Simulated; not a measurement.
# Se4Nb2Na2, r2SCAN +U: a self-consistent calculation at fixed positions

Program: an electronic-structure code (development build), plane waves with its own PAW datasets. The cell is strained, with displaced atoms. It was generated, and needn't be a real material.

## Input

Lengths are in Å, energies in eV and positions fractional. Keys for the starting density, mixing and convergence are left out.

```yaml
crystal:
  lattice:
    - [1.746868, 3.048172, 0.00118]
    - [-1.752646, 3.051508, -0.00076]
    - [0.008578, 0.001071, 15.442753]
  atoms:
    - { symbol: Se, position: [0.370774, 0.330123, 0.141301] }
    - { symbol: Se, position: [0.692366, 0.710284, 0.643199] }
    - { symbol: Se, position: [0.359798, 0.31609, 0.353044] }
    - { symbol: Se, position: [0.671872, 0.653569, 0.848867] }
    - { symbol: Nb, position: [0.985491, 0.006617, 0.248067] }
    - { symbol: Nb, position: [0.994122, 0.997987, 0.754428] }
    - { symbol: Na, position: [0.073091, 0.910281, 0.989897] }
    - { symbol: Na, position: [0.960848, 0.015769, 0.512619] }
kpoints:
  mp_grid: { grid: [6, 6, 2], shift: [0.5, 0.0, 0.0] }
magnetization:
  spin_polarized: false
scf:
  occupations: { method: gaussian, width: 0.0552 }
  lower_state_search: "off"
hamiltonian:
  pseudopotentials: { kind: paw }
  xc: r2scan
  hubbard:
    projectors: all-electron-ortho-atomic
    sites: [{ species: Nb, l: d, u_eff: 2.03 }]
basis:
  ecutwfc: 500
```

## Result

- Free energy: -34020.7241 eV per cell, -4252.5905 eV per atom (its zero depends on the PAW datasets)
- Energy extrapolated to zero smearing: -34020.7241 eV per cell
- Valence electrons: 108
- k-points at the start of the run: 36
- Spin: not polarised

Electrons near each atom are the smooth valence density's integral over a sphere (radii in Å: Se 1.40, Nb 1.40, Na 1.40). The spheres may overlap, only waves up to 11 Å⁻¹ are summed, and the values aren't ionic charges.

| Atom | Electrons |
|---|---|
| Se 1 | 15.28 |
| Se 2 | 15.28 |
| Se 3 | 15.27 |
| Se 4 | 15.45 |
| Nb 5 | 11.38 |
| Nb 6 | 11.47 |
| Na 7 | 8.27 |
| Na 8 | 8.29 |

Eigenvalues of the Hubbard occupation matrices (for one spin):

- Nb 5 4d: 0.33 0.37 0.40 0.47 0.56
- Nb 6 4d: 0.33 0.37 0.42 0.47 0.57

Long-wave Fourier components of the smooth valence density, as the integral over the cell of the density times exp(-iG·r), in electrons:

| h k l | d, Å | Re | Im |
|---|---|---|---|
| 0 0 1 | 15.443 | 0.33 | 1.58 |
| 0 0 2 | 7.721 | -22.0 | -0.58 |
| 0 0 3 | 5.148 | -1.25 | 1.83 |
| 0 0 4 | 3.861 | -12.7 | -4.69 |
| 0 0 5 | 3.088 | 2.40 | 4.39 |
| 1 1 0 | 3.050 | 4.63 | 6.57 |
| 0 1 0 | 3.038 | 7.28 | 2.76 |
| 1 0 0 | 3.033 | 2.44 | 3.09 |
| 1 1 1 | 2.992 | 32.3 | -4.99 |
| 1 1 -1 | 2.992 | -24.6 | 2.28 |
| 0 1 -1 | 2.981 | 28.0 | 1.52 |
| 0 1 1 | 2.980 | -34.7 | 4.19 |
| 1 0 1 | 2.977 | -29.5 | -0.11 |
| 1 0 -1 | 2.975 | 26.8 | -10.3 |

This state isn't known to be the ground state.
